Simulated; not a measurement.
# N3Yb, r2SCAN: a self-consistent calculation at fixed positions

Program: an electronic-structure code (development build), plane waves with its own PAW datasets. The cell is a known structure type with other elements put in, then strained and with its atoms displaced. It was generated, and needn't be a real material.

## Input

Lengths are in Å, energies in eV and positions fractional. Keys for the starting density, mixing and convergence are left out.

```yaml
crystal:
  lattice:
    - [3.44899, 0.016368, 0.006583]
    - [0.016368, 3.534222, -0.061997]
    - [0.006583, -0.061997, 3.454626]
  atoms:
    - { symbol: "N", position: [0.001551, 0.460313, 0.446999] }
    - { symbol: "N", position: [0.55383, 0.022025, 0.511511] }
    - { symbol: "N", position: [0.492541, 0.531857, 0.96405] }
    - { symbol: Yb, position: [0.039438, 0.019193, 0.964666] }
kpoints:
  mp_grid: { grid: [5, 5, 5], shift: [0.5, 0.0, 0.0] }
magnetization:
  spin_polarized: false
scf:
  occupations: { method: cold, width: 0.0963 }
  lower_state_search: standard
hamiltonian:
  pseudopotentials: { kind: paw }
  xc: r2scan
basis:
  ecutwfc: 500
```

## Result

- Free energy: -14954.9556 eV per cell, -3738.7389 eV per atom (its zero depends on the PAW datasets)
- Energy extrapolated to zero smearing: -14954.9558 eV per cell
- Valence electrons: 39
- k-points at the start of the run: 63
- Spin: not polarised

Electrons near each atom are the smooth valence density's integral over a sphere (radii in Å: N 1.02, Yb 1.40). The spheres may overlap, only waves up to 11 Å⁻¹ are summed, and the values aren't ionic charges.

| Atom | Electrons |
|---|---|
| N 1 | 4.45 |
| N 2 | 4.47 |
| N 3 | 4.44 |
| Yb 4 | 22.28 |

Long-wave Fourier components of the smooth valence density, as its integral over the cell times exp(-iG·r), in electrons:

| h k l | d, Å | Re | Im |
|---|---|---|---|
| 0 1 0 | 3.532 | 14.2 | -2.84 |
| 0 0 1 | 3.453 | 13.8 | 3.79 |
| 1 0 0 | 3.449 | 13.7 | -3.35 |
| 0 1 -1 | 2.514 | 11.1 | -3.81 |
| 1 1 0 | 2.479 | 10.9 | -4.99 |
| 1 -1 0 | 2.456 | 11.5 | 0.10 |
| 1 0 1 | 2.445 | 11.5 | -2.99 |
| 1 0 -1 | 2.435 | 10.0 | -5.73 |
| 0 1 1 | 2.426 | 10.9 | 3.36 |
| 1 1 -1 | 2.035 | 15.8 | -8.42 |
| 1 -1 1 | 2.028 | 17.6 | 1.62 |
| 1 1 1 | 1.993 | 16.9 | -1.54 |
| 1 -1 -1 | 1.976 | 16.3 | -5.25 |
| 0 2 0 | 1.766 | 14.0 | -2.72 |

This state isn't known to be the ground state.
